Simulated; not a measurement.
# B3BiN6, PBE: a self-consistent calculation at fixed positions

Program: an electronic-structure code (development build), plane waves with its own PAW datasets. The cell is a known structure type with other elements put in, then strained and with its atoms displaced. It was generated, and needn't be a real material.

## Input

Lengths are in Å, energies in eV and positions fractional. Keys for the starting density, mixing and convergence are left out.

```yaml
crystal:
  lattice:
    - [3.620154, 2.553367, -0.023853]
    - [3.599718, -2.52424, -0.004041]
    - [1.802467, 0.032043, -6.326707]
  atoms:
    - { symbol: B, position: [0.725495, 0.292575, 0.495438] }
    - { symbol: B, position: [0.310405, 0.199015, 0.308313] }
    - { symbol: B, position: [0.810935, 0.703696, 0.690614] }
    - { symbol: Bi, position: [0.00772, 0.006056, 0.990662] }
    - { symbol: "N", position: [0.39031, 0.313901, 0.446077] }
    - { symbol: "N", position: [0.670417, 0.606473, 0.546255] }
    - { symbol: "N", position: [0.50069, 0.09034, 0.122576] }
    - { symbol: "N", position: [0.892589, 0.526573, 0.864786] }
    - { symbol: "N", position: [0.788042, 0.004846, 0.689545] }
    - { symbol: "N", position: [0.978221, 0.212209, 0.320994] }
kpoints:
  mp_grid: { grid: [5, 5, 3], shift: [0.5, 0.5, 0.5] }
magnetization:
  spin_polarized: false
scf:
  occupations: { method: fermi_dirac }
  lower_state_search: "off"
hamiltonian:
  pseudopotentials: { kind: paw }
  xc: pbe
basis:
  ecutwfc: 420
```

## Result

- Free energy: -15160.6357 eV per cell, -1516.0636 eV per atom (its zero depends on the PAW datasets)
- Energy extrapolated to zero smearing: -15160.4963 eV per cell
- Valence electrons: 54
- k-points at the start of the run: 38
- Spin: not polarised

Electrons near each atom are the smooth valence density's integral over a sphere (radii in Å: B 1.15, Bi 1.40, N 1.02). The spheres may overlap, only waves up to 11 Å⁻¹ are summed, and the values aren't ionic charges.

| Atom | Electrons |
|---|---|
| B 1 | 4.85 |
| B 2 | 5.19 |
| B 3 | 5.54 |
| Bi 4 | 12.78 |
| N 5 | 5.09 |
| N 6 | 5.03 |
| N 7 | 4.91 |
| N 8 | 5.04 |
| N 9 | 5.18 |
| N 10 | 5.13 |

Long-wave Fourier components of the smooth valence density, as its integral over the cell times exp(-iG·r), in electrons:

| h k l | d, Å | Re | Im |
|---|---|---|---|
| 0 0 1 | 6.320 | 2.23 | 0.83 |
| 1 0 0 | 4.108 | 8.83 | 9.42 |
| 0 1 0 | 4.086 | 9.34 | -8.95 |
| 1 0 1 | 3.749 | 2.00 | 1.58 |
| 0 1 1 | 3.708 | 2.02 | -0.26 |
| 1 1 1 | 3.474 | 3.14 | -0.06 |
| 1 1 0 | 3.468 | 1.52 | -0.48 |
| 0 1 -1 | 3.209 | 19.9 | 5.41 |
| 1 0 -1 | 3.203 | 18.7 | -6.80 |
| 0 0 2 | 3.160 | 8.14 | 1.60 |
| 1 1 2 | 2.746 | 11.7 | -0.42 |
| 1 0 2 | 2.741 | 4.82 | 5.67 |
| 1 1 -1 | 2.737 | 4.89 | -0.12 |
| 0 1 2 | 2.715 | 5.94 | -5.44 |

This state isn't known to be the ground state.
